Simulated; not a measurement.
# Si2Ho, a composed functional +U: a self-consistent calculation at fixed positions

Program: an electronic-structure code (development build), plane waves with its own PAW datasets. The cell is a known structure type with other elements put in, at an estimated volume. It was generated, and needn't be a real material.

## Input

Lengths are in Å, energies in eV and positions fractional. Keys for the starting density, mixing and convergence are left out.

```yaml
crystal:
  lattice:
    - [3.739127, 0.0, 0.0]
    - [-1.869563, 3.23818, 0.0]
    - [0.0, 0.0, 4.34541]
  atoms:
    - { symbol: Si, position: [0.3333, 0.6667, 0.5] }
    - { symbol: Si, position: [0.6666, 0.3333, 0.5] }
    - { symbol: Ho, position: [0.0, 0.0, 0.0] }
kpoints:
  mp_grid: { grid: [6, 6, 4], shift: [0.0, 0.0, 0.5] }
magnetization:
  spin_polarized: false
scf:
  occupations: { method: gaussian, width: 0.1922 }
hamiltonian:
  pseudopotentials: { kind: paw }
  xc: { exchange: b88, correlation: pbe }
  hubbard:
    projectors: all-electron-ortho-atomic
    sites: [{ species: Ho, l: f, u_eff: 6.62 }]
basis:
  ecutwfc: 420
```

## Result

- Free energy: -12623.9566 eV per cell, -4207.9855 eV per atom (its zero depends on the PAW datasets)
- Energy extrapolated to zero smearing: -12623.9185 eV per cell
- Valence electrons: 29
- k-points at the start of the run: 72 (the crystal's symmetry wasn't imposed)
- Spin: not polarised

Electrons near each atom are the smooth valence density's integral over a sphere (radii in Å: Si 1.40, Ho 1.40). The spheres may overlap, only waves up to 11 Å⁻¹ are summed, and the values aren't ionic charges.

| Atom | Electrons |
|---|---|
| Si 1 | 4.07 |
| Si 2 | 4.07 |
| Ho 3 | 19.02 |

Eigenvalues of the Hubbard occupation matrices (for one spin):

- Ho 3 4f: 0.01 0.27 1.00 1.00 1.00 1.00 1.00

Long-wave Fourier components of the smooth valence density, as its integral over the cell times exp(-iG·r), in electrons:

| h k l | d, Å | Re | Im |
|---|---|---|---|
| 0 0 1 | 4.345 | 12.1 | 0.00 |
| 0 1 0 | 3.238 | 12.9 | 0.00 |
| 1 0 0 | 3.238 | 12.9 | 0.00 |
| 1 -1 0 | 3.238 | 12.9 | 0.00 |
| 0 1 1 | 2.596 | 12.8 | 0.00 |
| 0 1 -1 | 2.596 | 12.8 | 0.00 |
| 1 0 1 | 2.596 | 12.8 | 0.00 |
| 1 0 -1 | 2.596 | 12.8 | 0.00 |
| 1 -1 1 | 2.596 | 12.8 | 0.00 |
| 1 -1 -1 | 2.596 | 12.8 | 0.00 |
| 0 0 2 | 2.173 | 10.7 | 0.00 |
| 1 1 0 | 1.870 | 8.41 | 0.00 |
| 1 -2 0 | 1.870 | 8.42 | 0.00 |
| 2 -1 0 | 1.870 | 8.43 | 0.00 |

This state isn't known to be the ground state.
